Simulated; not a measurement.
# Au2K2O2, r2SCAN: a self-consistent calculation at fixed positions

Program: an electronic-structure code (development build), plane waves with its own PAW datasets. The cell is a known structure type with other elements put in, at an estimated volume. It was generated, and needn't be a real material.

## Input

Lengths are in Å, energies in eV and positions fractional. Keys for the starting density, mixing and convergence are left out.

```yaml
crystal:
  lattice:
    - [2.107626, 3.650512, 0.0]
    - [-2.107626, 3.650512, 0.0]
    - [0.0, 0.0, 8.840597]
  atoms:
    - { symbol: Au, position: [0.3333, 0.3334, 0.25] }
    - { symbol: Au, position: [0.6666, 0.6667, 0.75] }
    - { symbol: K, position: [0.0, 0.0, 0.0] }
    - { symbol: K, position: [0.0, 0.0, 0.5] }
    - { symbol: O, position: [0.3333, 0.3334, 0.75] }
    - { symbol: O, position: [0.6666, 0.6667, 0.25] }
kpoints:
  mp_grid: { grid: [5, 5, 2], shift: [0.0, 0.0, 0.0] }
magnetization:
  spin_polarized: false
scf:
  occupations: { method: fermi_dirac }
  lower_state_search: "off"
hamiltonian:
  pseudopotentials: { kind: paw }
  xc: r2scan
basis:
  ecutwfc: 500
```

## Result

- Free energy: -30545.7705 eV per cell, -5090.9617 eV per atom (its zero depends on the PAW datasets)
- Energy extrapolated to zero smearing: -30545.7541 eV per cell
- Valence electrons: 68
- k-points at the start of the run: 18
- Spin: not polarised

Electrons near each atom are the smooth valence density's integral over a sphere (radii in Å: Au 1.40, K 1.40, O 0.95). The spheres may overlap, only waves up to 11 Å⁻¹ are summed, and the values aren't ionic charges.

| Atom | Electrons |
|---|---|
| Au 1 | 17.66 |
| Au 2 | 17.66 |
| K 3 | 7.83 |
| K 4 | 7.83 |
| O 5 | 5.39 |
| O 6 | 5.39 |

Long-wave Fourier components of the smooth valence density, as the integral over the cell of the density times exp(-iG·r), in electrons:

| h k l | d, Å | Re | Im |
|---|---|---|---|
| 0 0 2 | 4.420 | -27.7 | 0.00 |
| 0 1 0 | 3.651 | -6.89 | 0.01 |
| 1 0 0 | 3.651 | -6.89 | -0.01 |
| 1 1 0 | 3.651 | -6.88 | 0.00 |
| 0 1 1 | 3.374 | -14.0 | 0.00 |
| 0 1 -1 | 3.374 | 14.0 | 0.00 |
| 1 0 1 | 3.374 | -14.0 | 0.00 |
| 1 0 -1 | 3.374 | 14.0 | 0.00 |
| 1 1 1 | 3.374 | 14.0 | 0.00 |
| 1 1 -1 | 3.374 | -14.0 | 0.00 |
| 0 1 2 | 2.815 | 24.8 | 0.00 |
| 0 1 -2 | 2.815 | 24.8 | 0.00 |
| 1 0 2 | 2.815 | 24.8 | 0.00 |
| 1 0 -2 | 2.815 | 24.8 | 0.00 |

This state isn't known to be the ground state.
